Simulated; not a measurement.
# Cu2SnZnS4, r2SCAN with spin-orbit coupling: a self-consistent calculation at fixed positions

Program: an electronic-structure code (development build), plane waves with its own PAW datasets. The cell is a known structure type with other elements put in, then strained and with its atoms displaced. It was generated, and needn't be a real material.

## Input

Lengths are in Å, energies in eV and positions fractional. Keys for the starting density, mixing and convergence are left out.

```yaml
crystal:
  lattice:
    - [-0.028061, 5.422308, -0.103176]
    - [5.262415, -0.028061, 0.026897]
    - [2.5907, 2.798689, -5.24802]
  atoms:
    - { symbol: Cu, position: [0.244975, 0.789798, 0.507956], spin: 1, spin_axis: [0.39934, 0.43141, -0.80896] }
    - { symbol: Cu, position: [0.718943, 0.251773, 0.476876], spin: 1, spin_axis: [0.39934, 0.43141, -0.80896] }
    - { symbol: Sn, position: [0.447163, 0.452826, 0.025966] }
    - { symbol: Zn, position: [0.972784, 2.9e-05, 0.986774] }
    - { symbol: S, position: [0.348084, 0.396032, 0.792305] }
    - { symbol: S, position: [0.593969, 0.192629, 0.231124] }
    - { symbol: S, position: [0.875094, 0.827535, 0.720959] }
    - { symbol: S, position: [0.148402, 0.589582, 0.253957] }
kpoints:
  mp_grid: { grid: [4, 4, 4], shift: [0.5, 0.5, 0.0] }
magnetization:
  noncollinear: true
  spin_orbit: true
scf:
  occupations: { method: fermi_dirac }
hamiltonian:
  pseudopotentials: { kind: paw_fr }
  xc: r2scan
basis:
  ecutwfc: 500
```

## Result

- Free energy: -26229.3285 eV per cell, -3278.6661 eV per atom (its zero depends on the PAW datasets)
- Energy extrapolated to zero smearing: -26229.3284 eV per cell
- Valence electrons: 88
- k-points at the start of the run: 64
- Spin: spinor wavefunctions, with every site's spin moment under 0.01 μB

Electrons near each atom are the smooth valence density's integral over a sphere (radii in Å: Cu 1.40, Sn 1.40, Zn 1.40, S 1.32). The spheres may overlap, only waves up to 11 Å⁻¹ are summed, and the values aren't ionic charges.

| Atom | Electrons |
|---|---|
| Cu 1 | 19.06 |
| Cu 2 | 18.66 |
| Sn 3 | 13.84 |
| Zn 4 | 11.08 |
| S 5 | 5.99 |
| S 6 | 6.12 |
| S 7 | 5.79 |
| S 8 | 5.81 |

Long-wave Fourier components of the smooth valence density, as its integral over the cell times exp(-iG·r), in electrons:

| h k l | d, Å | Re | Im |
|---|---|---|---|
| 0 0 1 | 5.207 | -12.0 | -2.76 |
| 1 0 1 | 4.885 | 2.57 | 2.19 |
| 1 0 0 | 4.733 | -3.40 | -3.66 |
| 0 1 0 | 4.715 | 0.19 | -4.20 |
| 0 1 1 | 4.678 | -11.8 | -1.02 |
| 1 -1 0 | 3.795 | -11.6 | -6.57 |
| 1 1 1 | 3.756 | -12.4 | 4.62 |
| 1 -1 1 | 3.118 | 44.3 | 20.1 |
| 1 1 2 | 3.075 | 43.5 | -2.85 |
| 1 1 0 | 3.018 | 43.1 | 16.4 |
| 1 -1 -1 | 3.018 | 45.3 | -1.58 |
| 1 0 2 | 2.975 | -5.54 | 1.05 |
| 0 1 -1 | 2.911 | 1.67 | -5.72 |
| 0 1 2 | 2.884 | 12.1 | -0.28 |

This state isn't known to be the ground state.
